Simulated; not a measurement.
# MgK2H3, a composed functional: a self-consistent calculation at fixed positions

Program: an electronic-structure code (development build), plane waves with its own PAW datasets. The cell is a crystal's, with a point defect. It was generated, and needn't be a real material.

## Input

Lengths are in Å, energies in eV and positions fractional. Keys for the starting density, mixing and convergence are left out.

```yaml
crystal:
  lattice:
    - [0.056691, 3.838888, -0.025335]
    - [3.973506, 0.056691, -0.06507]
    - [2.124665, 1.990449, -6.815921]
  atoms:
    - { symbol: Mg, position: [0.975542, 0.977487, 0.010185] }
    - { symbol: K, position: [0.293244, 0.386284, 0.3001] }
    - { symbol: K, position: [0.696166, 0.616011, 0.713594] }
    - { symbol: H, position: [0.808994, 0.871015, 0.302131] }
    - { symbol: H, position: [0.505461, 0.983114, 0.031141] }
    - { symbol: H, position: [0.0074, 0.533868, 0.010356] }
kpoints:
  mp_grid: { grid: [3, 3, 2], shift: [0, 0, 0] }
magnetization:
  spin_polarized: false
scf:
  occupations: { method: fermi_dirac, width: 0.1049 }
hamiltonian:
  pseudopotentials: { kind: paw }
  xc:
    exchange: pbe
    correlation: pbe
    exx: [{ coeff: 0.215, omega: 0.951 }, { coeff: 0.119 }]
total_charge: -1
basis:
  ecutwfc: 420
```

## Result

The hybrid ran on the mesh above. Its free energy and density were then corrected to a 5×5×3 mesh, by adding the change that a PBE run showed between the two meshes.

- Free energy: -5043.2820 eV per cell, -840.5470 eV per atom (its zero depends on the PAW datasets)
- Valence electrons: 32
- k-points at the start of the run: 10
- Spin: not polarised

Electrons near each atom are the smooth valence density's integral over a sphere (radii in Å: Mg 1.40, K 1.40, H 0.66). The spheres may overlap, only waves up to 11 Å⁻¹ are summed, and the values aren't ionic charges.

| Atom | Electrons |
|---|---|
| Mg 1 | 9.26 |
| K 2 | 7.94 |
| K 3 | 7.95 |
| H 4 | 0.66 |
| H 5 | 0.70 |
| H 6 | 0.69 |

Long-wave Fourier components of the smooth valence density, as its integral over the cell times exp(-iG·r), in electrons:

| h k l | d, Å | Re | Im |
|---|---|---|---|
| 0 0 1 | 6.768 | 6.50 | -1.43 |
| 0 1 1 | 3.844 | 3.12 | 0.39 |
| 0 1 0 | 3.777 | -0.51 | 1.97 |
| 1 0 1 | 3.704 | -1.35 | 0.42 |
| 1 0 0 | 3.680 | 4.46 | 1.74 |
| 0 0 2 | 3.384 | -1.34 | -0.21 |
| 0 1 2 | 3.030 | 16.2 | -0.88 |
| 1 0 2 | 2.941 | 13.7 | -0.36 |
| 0 1 -1 | 2.934 | 14.2 | 2.38 |
| 1 0 -1 | 2.906 | 15.7 | 2.20 |
| 1 1 1 | 2.800 | 15.4 | 1.85 |
| 1 -1 0 | 2.721 | 13.9 | 0.64 |
| 1 1 2 | 2.617 | 3.94 | 1.07 |
| 1 1 0 | 2.559 | 1.10 | 2.56 |

This state isn't known to be the ground state.
